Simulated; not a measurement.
# N, a composed functional: a self-consistent calculation at fixed positions

Program: an electronic-structure code (development build), plane waves with its own PAW datasets. The system is an isolated atom, molecule or cluster in a periodic box.

## Input

Lengths are in Å, energies in eV and positions fractional. Keys for the starting density, mixing and convergence are left out.

```yaml
crystal:
  lattice:
    - [8.944727, 0.0, 0.0]
    - [0.0, 8.944727, 0.0]
    - [0.0, 0.0, 8.944727]
  atoms:
    - { symbol: "N", position: [0.5, 0.5, 0.5], spin: 3.0 }
kpoints:
  mp_grid: { grid: [1, 1, 1], shift: [0.0, 0.0, 0.0] }
magnetization:
  spin_polarized: true
scf:
  occupations: { method: fermi_dirac, width: 0.0178 }
hamiltonian:
  pseudopotentials: { kind: paw }
  xc: { exchange: r2scan, correlation: pbe }
basis:
  ecutwfc: 500
```

## Result

- Free energy: -379.9644 eV per cell, -379.9644 eV per atom (its zero depends on the PAW datasets)
- Energy extrapolated to zero smearing: -379.9644 eV per cell
- Valence electrons: 5
- k-points at the start of the run: 1
- Spin: collinear
- Total spin moment of the cell: about 3.0 μB

Electrons near each atom are the smooth valence density's integral over a sphere (radii in Å: N 1.02). The spheres may overlap, only waves up to 11 Å⁻¹ are summed, and the values aren't ionic charges. The spin moments are the program's own, from other spheres that don't overlap.

| Atom | Electrons | Spin moment, μB |
|---|---|---|
| N 1 | 4.06 | 3.00 |

Long-wave Fourier components of the smooth valence density, as its integral over the cell times exp(-iG·r), in electrons:

| h k l | d, Å | Re | Im |
|---|---|---|---|
| 0 0 1 | 8.945 | -4.73 | 0.00 |
| 0 1 0 | 8.945 | -4.73 | 0.00 |
| 1 0 0 | 8.945 | -4.73 | 0.00 |
| 0 1 1 | 6.325 | 4.48 | 0.00 |
| 0 1 -1 | 6.325 | 4.48 | 0.00 |
| 1 0 1 | 6.325 | 4.48 | 0.00 |
| 1 0 -1 | 6.325 | 4.48 | 0.00 |
| 1 1 0 | 6.325 | 4.48 | 0.00 |
| 1 -1 0 | 6.325 | 4.48 | 0.00 |
| 1 1 1 | 5.164 | -4.26 | 0.00 |
| 1 1 -1 | 5.164 | -4.26 | 0.00 |
| 1 -1 1 | 5.164 | -4.26 | 0.00 |
| 1 -1 -1 | 5.164 | -4.26 | 0.00 |
| 0 0 2 | 4.472 | 4.04 | 0.00 |

This state isn't known to be the ground state.
